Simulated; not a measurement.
# IAg2FeO4, PBE: a self-consistent calculation at fixed positions

Program: an electronic-structure code (development build), plane waves with its own PAW datasets. The cell is a known structure type with other elements put in, then strained and with its atoms displaced. It was generated, and needn't be a real material.

## Input

Lengths are in Å, energies in eV and positions fractional. Keys for the starting density, mixing and convergence are left out.

```yaml
crystal:
  lattice:
    - [3.600317, 0.051839, 0.022403]
    - [0.051839, 3.673738, 0.038287]
    - [0.054945, 0.093903, 8.923229]
  atoms:
    - { symbol: I, position: [0.975627, 0.010437, 0.514406] }
    - { symbol: Ag, position: [0.497337, 0.524651, 0.738469] }
    - { symbol: Ag, position: [0.502356, 0.49701, 0.248899] }
    - { symbol: Fe, position: [0.986374, 0.972078, 0.993193] }
    - { symbol: O, position: [0.546622, 0.028712, 0.851679] }
    - { symbol: O, position: [0.967566, 0.48842, 0.833894] }
    - { symbol: O, position: [0.52626, 0.007587, 0.123808] }
    - { symbol: O, position: [0.008919, 0.521603, 0.138178] }
kpoints:
  mp_grid: { grid: [5, 5, 2], shift: [0.5, 0.5, 0.5] }
magnetization:
  spin_polarized: false
scf:
  occupations: { method: cold, width: 0.1046 }
  lower_state_search: "off"
hamiltonian:
  pseudopotentials: { kind: paw }
  xc: pbe
basis:
  ecutwfc: 420
```

## Result

- Free energy: -29432.8713 eV per cell, -3679.1089 eV per atom (its zero depends on the PAW datasets)
- Energy extrapolated to zero smearing: -29432.8689 eV per cell
- Valence electrons: 95
- k-points at the start of the run: 25
- Spin: not polarised

Electrons near each atom are the smooth valence density's integral over a sphere (radii in Å: I 1.40, Ag 1.40, Fe 1.40, O 0.95). The spheres may overlap, only waves up to 11 Å⁻¹ are summed, and the values aren't ionic charges.

| Atom | Electrons |
|---|---|
| I 1 | 15.03 |
| Ag 2 | 18.40 |
| Ag 3 | 18.18 |
| Fe 4 | 15.43 |
| O 5 | 5.52 |
| O 6 | 5.56 |
| O 7 | 5.50 |
| O 8 | 5.53 |

Long-wave Fourier components of the smooth valence density, as its integral over the cell times exp(-iG·r), in electrons:

| h k l | d, Å | Re | Im |
|---|---|---|---|
| 0 0 1 | 8.921 | 12.5 | 3.20 |
| 0 0 2 | 4.461 | -9.44 | -4.51 |
| 0 1 0 | 3.672 | -4.21 | 2.52 |
| 1 0 0 | 3.599 | -4.09 | 5.72 |
| 0 1 1 | 3.421 | 1.30 | 3.91 |
| 0 1 -1 | 3.371 | 3.46 | 0.59 |
| 1 0 1 | 3.352 | -0.06 | 2.61 |
| 1 0 -1 | 3.324 | 2.61 | -0.57 |
| 0 0 3 | 2.974 | -11.3 | 0.57 |
| 0 1 2 | 2.864 | 47.2 | 1.25 |
| 1 0 2 | 2.817 | 41.0 | 2.53 |
| 0 1 -2 | 2.807 | 43.8 | -1.37 |
| 1 0 -2 | 2.785 | 43.1 | 0.79 |
| 1 1 0 | 2.607 | 26.1 | 4.30 |

This state isn't known to be the ground state.
